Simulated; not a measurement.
# SiLiGa, a composed functional with spin-orbit coupling: a self-consistent calculation at fixed positions

Program: an electronic-structure code (development build), plane waves with its own PAW datasets. The cell is strained, with displaced atoms. It was generated, and needn't be a real material.

## Input

Lengths are in Å, energies in eV and positions fractional. Keys for the starting density, mixing and convergence are left out.

```yaml
crystal:
  lattice:
    - [-0.059748, 3.129883, 3.180572]
    - [3.107375, -0.021919, 3.142744]
    - [2.99195, 2.97663, 0.093505]
  atoms:
    - { symbol: Si, position: [0.515289, 0.462905, 0.503115] }
    - { symbol: Li, position: [0.977213, 0.994369, 1.8e-05] }
    - { symbol: Ga, position: [0.261017, 0.230613, 0.293269] }
kpoints:
  mp_grid: { grid: [3, 3, 3], shift: [0, 0, 0] }
magnetization:
  noncollinear: true
  spin_orbit: true
scf:
  occupations: { method: fermi_dirac, width: 0.0516 }
hamiltonian:
  pseudopotentials: { kind: paw_fr }
  xc:
    exchange: pbe
    correlation: pbe
    exx: [{ coeff: 0.173, omega: 0.503 }, { coeff: 0.073 }]
basis:
  ecutwfc: 420
```

## Result

The hybrid ran on the mesh above. Its free energy and density were then corrected to a 5×5×5 mesh, by adding the change that a PBE run showed between the two meshes.

- Free energy: -4623.8679 eV per cell, -1541.2893 eV per atom (its zero depends on the PAW datasets)
- Valence electrons: 20
- k-points at the start of the run: 14
- Spin: spinor wavefunctions, with every site's spin moment under 0.01 μB

Electrons near each atom are the smooth valence density's integral over a sphere (radii in Å: Si 1.40, Li 1.40, Ga 1.40). The spheres may overlap, only waves up to 11 Å⁻¹ are summed, and the values aren't ionic charges.

| Atom | Electrons |
|---|---|
| Si 1 | 3.07 |
| Li 2 | 2.66 |
| Ga 3 | 12.04 |

Long-wave Fourier components of the smooth valence density, as the integral over the cell of the density times exp(-iG·r), in electrons:

| h k l | d, Å | Re | Im |
|---|---|---|---|
| 1 0 0 | 3.659 | -0.40 | -9.54 |
| 0 1 0 | 3.600 | 1.63 | -10.2 |
| 1 1 1 | 3.564 | 2.50 | 9.85 |
| 0 0 1 | 3.423 | -2.11 | -9.26 |
| 1 1 0 | 3.112 | -6.28 | 0.00 |
| 0 1 1 | 3.075 | -6.18 | 1.67 |
| 1 0 1 | 3.058 | -5.75 | 3.24 |
| 1 -1 0 | 2.234 | 9.12 | -1.31 |
| 2 1 1 | 2.230 | 8.84 | -1.63 |
| 1 2 1 | 2.209 | 9.11 | -0.34 |
| 1 0 -1 | 2.166 | 8.81 | 1.69 |
| 0 1 -1 | 2.136 | 8.33 | 2.87 |
| 1 1 2 | 2.109 | 7.89 | -3.12 |
| 2 0 1 | 1.897 | 4.14 | 6.40 |

This state isn't known to be the ground state.
